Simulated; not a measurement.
# Cl2I2K, r2SCAN: a self-consistent calculation at fixed positions

Program: an electronic-structure code (development build), plane waves with its own PAW datasets. The system is an isolated atom, molecule or cluster in a periodic box.

## Input

Lengths are in Å, energies in eV and positions fractional. Keys for the starting density, mixing and convergence are left out.

```yaml
crystal:
  lattice:
    - [14.365281, 0.0, 0.0]
    - [0.0, 16.484662, 0.0]
    - [0.0, 0.0, 17.409837]
  atoms:
    - { symbol: Cl, position: [0.396487722, 0.654487457, 0.56438919] }
    - { symbol: I, position: [0.491325201, 0.525036081, 0.547739617] }
    - { symbol: Cl, position: [0.597087627, 0.345512543, 0.672848321] }
    - { symbol: K, position: [0.514509818, 0.556092925, 0.327151679] }
    - { symbol: I, position: [0.603512278, 0.37328692, 0.524069715] }
kpoints:
  mp_grid: { grid: [1, 1, 1], shift: [0.0, 0.0, 0.0] }
magnetization:
  spin_polarized: false
scf:
  occupations: { method: gaussian, width: 0.0107 }
  lower_state_search: "off"
hamiltonian:
  pseudopotentials: { kind: paw }
  xc: r2scan
basis:
  ecutwfc: 500
```

## Result

- Free energy: -18766.8075 eV per cell, -3753.3615 eV per atom (its zero depends on the PAW datasets)
- Energy extrapolated to zero smearing: -18766.8045 eV per cell
- Valence electrons: 57
- k-points at the start of the run: 1
- Spin: not polarised

Electrons near each atom are the smooth valence density's integral over a sphere (radii in Å: Cl 1.28, I 1.40, K 1.40). The spheres may overlap, only waves up to 11 Å⁻¹ are summed, and the values aren't ionic charges.

| Atom | Electrons |
|---|---|
| Cl 1 | 6.14 |
| I 2 | 14.96 |
| Cl 3 | 6.11 |
| K 4 | 7.75 |
| I 5 | 14.98 |

Long-wave Fourier components of the smooth valence density, as its integral over the cell times exp(-iG·r), in electrons:

| h k l | d, Å | Re | Im |
|---|---|---|---|
| 0 0 1 | 17.410 | -46.3 | 9.46 |
| 0 1 0 | 16.485 | -43.8 | -6.60 |
| 1 0 0 | 14.365 | -49.2 | 9.68 |
| 0 1 1 | 11.970 | 42.0 | 0.32 |
| 0 1 -1 | 11.970 | 29.6 | 10.2 |
| 1 0 1 | 11.080 | 37.3 | -14.2 |
| 1 0 -1 | 11.080 | 42.2 | -0.29 |
| 1 1 0 | 10.830 | 52.3 | -2.42 |
| 1 -1 0 | 10.830 | 25.1 | -10.8 |
| 1 1 1 | 9.196 | -46.9 | 10.6 |
| 1 1 -1 | 9.196 | -38.8 | -7.22 |
| 1 -1 1 | 9.196 | -13.6 | 6.58 |
| 1 -1 -1 | 9.196 | -26.5 | 10.4 |
| 0 0 2 | 8.705 | 24.8 | -17.4 |

This state isn't known to be the ground state.
